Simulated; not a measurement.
# VO3La, PBEsol +U with spin-orbit coupling: a self-consistent calculation at fixed positions

Program: an electronic-structure code (development build), plane waves with its own PAW datasets. The cell is a known structure type with other elements put in, at an estimated volume, with no exact symmetry. It was generated, and needn't be a real material.

## Input

Lengths are in Å, energies in eV and positions fractional. Keys for the starting density, mixing and convergence are left out.

```yaml
crystal:
  lattice:
    - [4.08385758, 0.0, 0.0]
    - [0.0, 4.08385758, 0.0]
    - [0.0, 0.0, 4.08385758]
  atoms:
    - { symbol: V, position: [0.017850059, 0.99835721, 0.9825093] }
    - { symbol: O, position: [0.511778156, 0.991058128, 0.006040235] }
    - { symbol: O, position: [0.999786717, 0.51292423, 0.017511664] }
    - { symbol: O, position: [0.993036692, 0.002339376, 0.502565322] }
    - { symbol: La, position: [0.491120473, 0.522109181, 0.508868654] }
kpoints:
  mp_grid: { grid: [5, 5, 5], shift: [0.5, 0.5, 0.5] }
magnetization:
  noncollinear: true
  spin_orbit: true
scf:
  occupations: { method: gaussian, width: 0.0635 }
hamiltonian:
  pseudopotentials: { kind: paw_fr }
  xc: pbesol
  hubbard:
    projectors: all-electron-ortho-atomic
    sites: [{ species: V, l: d, u_eff: 6.38 }]
    double_counting: amf
basis:
  ecutwfc: 420
```

## Result

- Free energy: -10742.5635 eV per cell, -2148.5127 eV per atom (its zero depends on the PAW datasets)
- Energy extrapolated to zero smearing: -10742.5635 eV per cell
- Valence electrons: 42
- k-points at the start of the run: 63
- Spin: spinor wavefunctions, with every site's spin moment under 0.01 μB

Electrons near each atom are the smooth valence density's integral over a sphere (radii in Å: V 1.40, O 0.95, La 1.40). The spheres may overlap, only waves up to 11 Å⁻¹ are summed, and the values aren't ionic charges.

| Atom | Electrons |
|---|---|
| V 1 | 12.67 |
| O 2 | 5.63 |
| O 3 | 5.63 |
| O 4 | 5.64 |
| La 5 | 7.98 |

Eigenvalues of the Hubbard occupation matrices (spin and orbital together):

- V 1 3d: 0.10 0.10 0.10 0.10 0.23 0.23 0.24 0.24 0.98 0.98

Long-wave Fourier components of the smooth valence density, as its integral over the cell times exp(-iG·r), in electrons:

| h k l | d, Å | Re | Im |
|---|---|---|---|
| 0 0 1 | 4.084 | 9.02 | 0.73 |
| 0 1 0 | 4.084 | 9.15 | 1.59 |
| 1 0 0 | 4.084 | 9.05 | -0.82 |
| 0 1 1 | 2.888 | 7.28 | 1.31 |
| 0 1 -1 | 2.888 | 7.27 | -0.84 |
| 1 0 1 | 2.888 | 7.34 | -0.12 |
| 1 0 -1 | 2.888 | 7.09 | -0.98 |
| 1 1 0 | 2.888 | 7.30 | -0.57 |
| 1 -1 0 | 2.888 | 7.24 | 0.21 |
| 1 1 1 | 2.358 | -6.57 | 1.25 |
| 1 1 -1 | 2.358 | -6.82 | -1.73 |
| 1 -1 1 | 2.358 | -6.59 | 0.14 |
| 1 -1 -1 | 2.358 | -6.69 | -2.83 |
| 0 0 2 | 2.042 | 16.4 | 0.10 |

A later search on this cell and these settings reached a state 142 meV per atom lower, so the state above isn't the ground state.
